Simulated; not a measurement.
# Bi2P2O8, r2SCAN: a self-consistent calculation at fixed positions

Program: an electronic-structure code (development build), plane waves with its own PAW datasets. The cell is strained, with displaced atoms. It was generated, and needn't be a real material.

## Input

Lengths are in Å, energies in eV and positions fractional. Keys for the starting density, mixing and convergence are left out.

```yaml
crystal:
  lattice:
    - [4.751077, 0.012635, 0.033962]
    - [0.018279, 7.269226, 0.05918]
    - [-0.470615, 0.037905, 4.555838]
  atoms:
    - { symbol: Bi, position: [0.168151, 0.999372, 0.183326] }
    - { symbol: Bi, position: [0.886558, 0.5055, 0.846046] }
    - { symbol: P, position: [0.333661, 0.52311, 0.353638] }
    - { symbol: P, position: [0.684263, 0.014954, 0.680712] }
    - { symbol: O, position: [0.263973, 0.340076, 0.121054] }
    - { symbol: O, position: [0.778354, 0.806327, 0.827654] }
    - { symbol: O, position: [0.113054, 0.666903, 0.262208] }
    - { symbol: O, position: [0.902676, 0.173026, 0.71605] }
    - { symbol: O, position: [0.603281, 0.550755, 0.300349] }
    - { symbol: O, position: [0.391627, 0.058169, 0.729322] }
    - { symbol: O, position: [0.319315, 0.449318, 0.615502] }
    - { symbol: O, position: [0.704633, 0.956624, 0.369363] }
kpoints:
  mp_grid: { grid: [4, 3, 4], shift: [0.0, 0.5, 0.0] }
magnetization:
  spin_polarized: false
scf:
  occupations: { method: methfessel_paxton, width: 0.0106 }
  lower_state_search: "off"
hamiltonian:
  pseudopotentials: { kind: paw }
  xc: r2scan
basis:
  ecutwfc: 500
```

## Result

- Free energy: -30886.6009 eV per cell, -2573.8834 eV per atom (its zero depends on the PAW datasets)
- Energy extrapolated to zero smearing: -30886.6009 eV per cell
- Valence electrons: 88
- k-points at the start of the run: 26
- Spin: not polarised

Electrons near each atom are the smooth valence density's integral over a sphere (radii in Å: Bi 1.40, P 1.39, O 0.95). The spheres may overlap, only waves up to 11 Å⁻¹ are summed, and the values aren't ionic charges.

| Atom | Electrons |
|---|---|
| Bi 1 | 12.35 |
| Bi 2 | 12.44 |
| P 3 | 11.84 |
| P 4 | 9.70 |
| O 5 | 5.75 |
| O 6 | 5.79 |
| O 7 | 5.97 |
| O 8 | 5.87 |
| O 9 | 6.16 |
| O 10 | 5.98 |
| O 11 | 6.20 |
| O 12 | 5.95 |

Long-wave Fourier components of the smooth valence density, as its integral over the cell times exp(-iG·r), in electrons:

| h k l | d, Å | Re | Im |
|---|---|---|---|
| 0 1 0 | 7.268 | -1.36 | 0.59 |
| 1 0 0 | 4.729 | 7.52 | -2.49 |
| 0 0 1 | 4.559 | 2.25 | 0.05 |
| 1 1 0 | 3.977 | -9.29 | 1.73 |
| 1 -1 0 | 3.952 | 7.53 | -1.29 |
| 0 1 1 | 3.891 | 5.99 | -2.11 |
| 0 1 -1 | 3.833 | -8.71 | 1.67 |
| 0 2 0 | 3.634 | 27.3 | -2.91 |
| 1 0 -1 | 3.451 | 25.7 | -4.12 |
| 1 0 1 | 3.136 | -5.58 | 0.75 |
| 1 -1 -1 | 3.127 | 3.87 | -2.10 |
| 1 1 -1 | 3.108 | -8.28 | 3.91 |
| 1 1 1 | 2.896 | -4.95 | -19.9 |
| 1 2 0 | 2.891 | -3.08 | -5.63 |

This state isn't known to be the ground state.
